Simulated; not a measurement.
# ErSe2Cs, PBE: a self-consistent calculation at fixed positions

Program: an electronic-structure code (development build), plane waves with its own PAW datasets. The cell is a known structure type with other elements put in, then strained and with its atoms displaced. It was generated, and needn't be a real material.

## Input

Lengths are in Å, energies in eV and positions fractional. Keys for the starting density, mixing and convergence are left out.

```yaml
crystal:
  lattice:
    - [4.175745, 0.017437, -0.009045]
    - [-2.072772, 3.618649, 0.010321]
    - [-0.027143, -2.4056, 7.902169]
  atoms:
    - { symbol: Er, position: [0.483634, 0.952554, 0.484407] }
    - { symbol: Se, position: [0.256936, 0.449855, 0.676309] }
    - { symbol: Se, position: [0.901212, 0.697983, 0.327661] }
    - { symbol: Cs, position: [0.057877, 0.06809, 0.000258] }
kpoints:
  mp_grid: { grid: [5, 5, 3], shift: [0.5, 0.0, 0.5] }
magnetization:
  spin_polarized: false
scf:
  occupations: { method: fermi_dirac, width: 0.0383 }
  lower_state_search: "off"
hamiltonian:
  pseudopotentials: { kind: paw }
  xc: pbe
basis:
  ecutwfc: 420
```

## Result

- Free energy: -28699.4251 eV per cell, -7174.8563 eV per atom (its zero depends on the PAW datasets)
- Energy extrapolated to zero smearing: -28699.3599 eV per cell
- Valence electrons: 63
- k-points at the start of the run: 38
- Spin: not polarised

Electrons near each atom are the smooth valence density's integral over a sphere (radii in Å: Er 1.40, Se 1.40, Cs 1.40). The spheres may overlap, only waves up to 11 Å⁻¹ are summed, and the values aren't ionic charges.

| Atom | Electrons |
|---|---|
| Er 1 | 20.24 |
| Se 2 | 15.10 |
| Se 3 | 15.34 |
| Cs 4 | 6.73 |

Long-wave Fourier components of the smooth valence density, as the integral over the cell of the density times exp(-iG·r), in electrons:

| h k l | d, Å | Re | Im |
|---|---|---|---|
| 0 0 1 | 7.906 | -26.7 | -1.80 |
| 0 0 2 | 3.953 | 6.21 | 3.63 |
| 1 0 0 | 3.589 | -2.77 | -8.22 |
| 0 1 -1 | 3.584 | -18.6 | -1.75 |
| 1 -1 0 | 3.568 | -3.90 | 3.10 |
| 1 0 -1 | 3.475 | -1.67 | 9.87 |
| 0 1 0 | 3.472 | 3.44 | 10.7 |
| 1 -1 1 | 3.445 | -4.00 | -0.22 |
| 1 0 1 | 3.094 | 29.1 | -4.72 |
| 0 1 -2 | 3.090 | 37.6 | -9.17 |
| 1 -1 -1 | 3.088 | 32.9 | -4.36 |
| 1 0 -2 | 2.887 | -2.53 | -4.32 |
| 0 1 1 | 2.886 | 7.41 | -16.0 |
| 1 -1 2 | 2.863 | 0.97 | -0.55 |

This state isn't known to be the ground state. Spin polarisation was switched off, and a magnetic state may lie much lower.
